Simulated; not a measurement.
# F3CsCa, r2SCAN: a self-consistent calculation at fixed positions

Program: an electronic-structure code (development build), plane waves with its own PAW datasets. The cell is a known structure type with other elements put in, at an estimated volume. It was generated, and needn't be a real material.

## Input

Lengths are in Å, energies in eV and positions fractional. Keys for the starting density, mixing and convergence are left out.

```yaml
crystal:
  lattice:
    - [4.513504, 0.0, 0.0]
    - [0.0, 4.513504, 0.0]
    - [0.0, 0.0, 4.513504]
  atoms:
    - { symbol: F, position: [0.0, 0.5, 0.5] }
    - { symbol: F, position: [0.5, 0.0, 0.5] }
    - { symbol: F, position: [0.5, 0.5, 0.0] }
    - { symbol: Cs, position: [0.0, 0.0, 0.0] }
    - { symbol: Ca, position: [0.5, 0.5, 0.5] }
kpoints:
  mp_grid: { grid: [4, 4, 4], shift: [0.5, 0.5, 0.5] }
magnetization:
  spin_polarized: false
scf:
  occupations: { method: fermi_dirac, width: 0.0114 }
  lower_state_search: "off"
hamiltonian:
  pseudopotentials: { kind: paw }
  xc: r2scan
basis:
  ecutwfc: 500
```

## Result

- Free energy: -9946.8657 eV per cell, -1989.3731 eV per atom (its zero depends on the PAW datasets)
- Energy extrapolated to zero smearing: -9946.8657 eV per cell
- Valence electrons: 40
- k-points at the start of the run: 4
- Spin: not polarised

Electrons near each atom are the smooth valence density's integral over a sphere (radii in Å: F 0.96, Cs 1.40, Ca 1.40). The spheres may overlap, only waves up to 11 Å⁻¹ are summed, and the values aren't ionic charges.

| Atom | Electrons |
|---|---|
| F 1 | 6.74 |
| F 2 | 6.74 |
| F 3 | 6.74 |
| Cs 4 | 6.70 |
| Ca 5 | 8.61 |

Long-wave Fourier components of the smooth valence density, as its integral over the cell times exp(-iG·r), in electrons:

| h k l | d, Å | Re | Im |
|---|---|---|---|
| 0 0 1 | 4.513 | -8.43 | 0.00 |
| 0 1 0 | 4.513 | -8.43 | 0.00 |
| 1 0 0 | 4.513 | -8.43 | 0.00 |
| 0 1 1 | 3.192 | 3.53 | 0.00 |
| 0 1 -1 | 3.192 | 3.53 | 0.00 |
| 1 0 1 | 3.192 | 3.53 | 0.00 |
| 1 0 -1 | 3.192 | 3.53 | 0.00 |
| 1 1 0 | 3.192 | 3.53 | 0.00 |
| 1 -1 0 | 3.192 | 3.53 | 0.00 |
| 1 1 1 | 2.606 | 12.5 | 0.00 |
| 1 1 -1 | 2.606 | 12.5 | 0.00 |
| 1 -1 1 | 2.606 | 12.5 | 0.00 |
| 1 -1 -1 | 2.606 | 12.5 | 0.00 |
| 0 0 2 | 2.257 | 19.2 | 0.00 |

This state isn't known to be the ground state.
